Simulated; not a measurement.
# Ba4Bi4Zn2, PBE: a self-consistent calculation at fixed positions

Program: an electronic-structure code (development build), plane waves with its own PAW datasets. The cell is strained, with displaced atoms. It was generated, and needn't be a real material.

## Input

Lengths are in Å, energies in eV and positions fractional. Keys for the starting density, mixing and convergence are left out.

```yaml
crystal:
  lattice:
    - [0.015367, 0.063429, 7.085352]
    - [7.06418, -3.613207, 3.525634]
    - [7.07378, 3.662335, -3.494581]
  atoms:
    - { symbol: Ba, position: [0.271922, 0.079971, 0.609169] }
    - { symbol: Ba, position: [0.736073, 0.956573, 0.355148] }
    - { symbol: Ba, position: [0.153786, 0.665618, 0.029129] }
    - { symbol: Ba, position: [0.845569, 0.325857, 0.939825] }
    - { symbol: Bi, position: [0.264381, 0.831479, 0.396834] }
    - { symbol: Bi, position: [0.756534, 0.111809, 0.638003] }
    - { symbol: Bi, position: [0.216006, 0.401479, 0.804143] }
    - { symbol: Bi, position: [0.760726, 0.599397, 0.175379] }
    - { symbol: Zn, position: [0.281669, 0.472676, 0.533511] }
    - { symbol: Zn, position: [0.724521, 0.528222, 0.471565] }
kpoints:
  mp_grid: { grid: [4, 3, 3], shift: [0.5, 0.0, 0.0] }
magnetization:
  spin_polarized: false
scf:
  occupations: { method: fermi_dirac }
  lower_state_search: "off"
hamiltonian:
  pseudopotentials: { kind: paw }
  xc: pbe
basis:
  ecutwfc: 420
```

## Result

- Free energy: -80028.4369 eV per cell, -8002.8437 eV per atom (its zero depends on the PAW datasets)
- Energy extrapolated to zero smearing: -80028.4263 eV per cell
- Valence electrons: 124
- k-points at the start of the run: 18
- Spin: not polarised

Electrons near each atom are the smooth valence density's integral over a sphere (radii in Å: Ba 1.40, Bi 1.40, Zn 1.40). The spheres may overlap, only waves up to 11 Å⁻¹ are summed, and the values aren't ionic charges.

| Atom | Electrons |
|---|---|
| Ba 1 | 7.40 |
| Ba 2 | 7.40 |
| Ba 3 | 7.40 |
| Ba 4 | 7.36 |
| Bi 5 | 13.00 |
| Bi 6 | 13.04 |
| Bi 7 | 13.03 |
| Bi 8 | 12.99 |
| Zn 9 | 11.20 |
| Zn 10 | 11.14 |

Long-wave Fourier components of the smooth valence density, as its integral over the cell times exp(-iG·r), in electrons:

| h k l | d, Å | Re | Im |
|---|---|---|---|
| 0 1 1 | 7.069 | 20.3 | -0.27 |
| 0 0 1 | 6.531 | -26.1 | 3.35 |
| 0 1 0 | 6.495 | -19.7 | 1.27 |
| 1 1 0 | 6.345 | 1.32 | 2.15 |
| 1 0 -1 | 6.323 | -2.10 | 0.79 |
| 1 0 0 | 5.143 | 4.99 | 0.41 |
| 1 1 -1 | 5.052 | 9.63 | 0.30 |
| 1 1 1 | 4.174 | -26.9 | -1.95 |
| 1 -1 -1 | 4.143 | 19.5 | -1.14 |
| 1 0 -2 | 4.113 | -13.9 | -6.74 |
| 1 2 0 | 4.107 | 25.0 | 8.79 |
| 0 1 2 | 3.978 | -17.1 | 3.44 |
| 0 2 1 | 3.953 | -25.2 | 2.40 |
| 1 2 1 | 3.932 | -0.18 | -3.67 |

This state isn't known to be the ground state.
